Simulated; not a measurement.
# PrCuGa3, PBE: a self-consistent calculation at fixed positions

Program: an electronic-structure code (development build), plane waves with its own PAW datasets. The cell is strained, with displaced atoms. It was generated, and needn't be a real material.

## Input

Lengths are in Å, energies in eV and positions fractional. Keys for the starting density, mixing and convergence are left out.

```yaml
crystal:
  lattice:
    - [-0.032323, 4.171524, -0.0107]
    - [4.217305, -0.032323, 0.018591]
    - [2.069328, 2.082932, -5.189358]
  atoms:
    - { symbol: Pr, position: [0.175022, 0.142725, 0.721765] }
    - { symbol: Cu, position: [0.521608, 0.504064, 0.991172] }
    - { symbol: Ga, position: [0.870707, 0.406385, 0.215827] }
    - { symbol: Ga, position: [0.379805, 0.876219, 0.207391] }
    - { symbol: Ga, position: [0.729342, 0.765859, 0.525311] }
kpoints:
  mp_grid: { grid: [5, 5, 4], shift: [0.5, 0.5, 0.0] }
magnetization:
  spin_polarized: false
scf:
  occupations: { method: fermi_dirac }
  lower_state_search: "off"
hamiltonian:
  pseudopotentials: { kind: paw }
  xc: pbe
basis:
  ecutwfc: 420
```

## Result

- Free energy: -24910.5310 eV per cell, -4982.1062 eV per atom (its zero depends on the PAW datasets)
- Energy extrapolated to zero smearing: -24910.2979 eV per cell
- Valence electrons: 71
- k-points at the start of the run: 51
- Spin: not polarised

Electrons near each atom are the smooth valence density's integral over a sphere (radii in Å: Pr 1.40, Cu 1.40, Ga 1.40). The spheres may overlap, only waves up to 11 Å⁻¹ are summed, and the values aren't ionic charges.

| Atom | Electrons |
|---|---|
| Pr 1 | 10.40 |
| Cu 2 | 18.93 |
| Ga 3 | 12.28 |
| Ga 4 | 12.23 |
| Ga 5 | 12.28 |

Long-wave Fourier components of the smooth valence density, as its integral over the cell times exp(-iG·r), in electrons:

| h k l | d, Å | Re | Im |
|---|---|---|---|
| 0 0 1 | 5.193 | 9.77 | -9.81 |
| 0 1 0 | 3.919 | -11.6 | 6.24 |
| 0 1 1 | 3.895 | -12.3 | -2.74 |
| 1 0 1 | 3.877 | -10.3 | -4.41 |
| 1 0 0 | 3.864 | -14.3 | 6.06 |
| 1 -1 0 | 2.989 | 10.7 | -2.48 |
| 1 1 1 | 2.943 | 10.7 | -6.49 |
| 0 1 -1 | 2.687 | -18.4 | -10.1 |
| 1 0 2 | 2.671 | -15.9 | 12.0 |
| 0 1 2 | 2.664 | -11.9 | 7.99 |
| 1 0 -1 | 2.657 | -16.2 | -7.32 |
| 1 -1 1 | 2.601 | -0.30 | 18.7 |
| 0 0 2 | 2.597 | 2.55 | -10.4 |
| 1 -1 -1 | 2.579 | 1.70 | -25.6 |

This state isn't known to be the ground state.
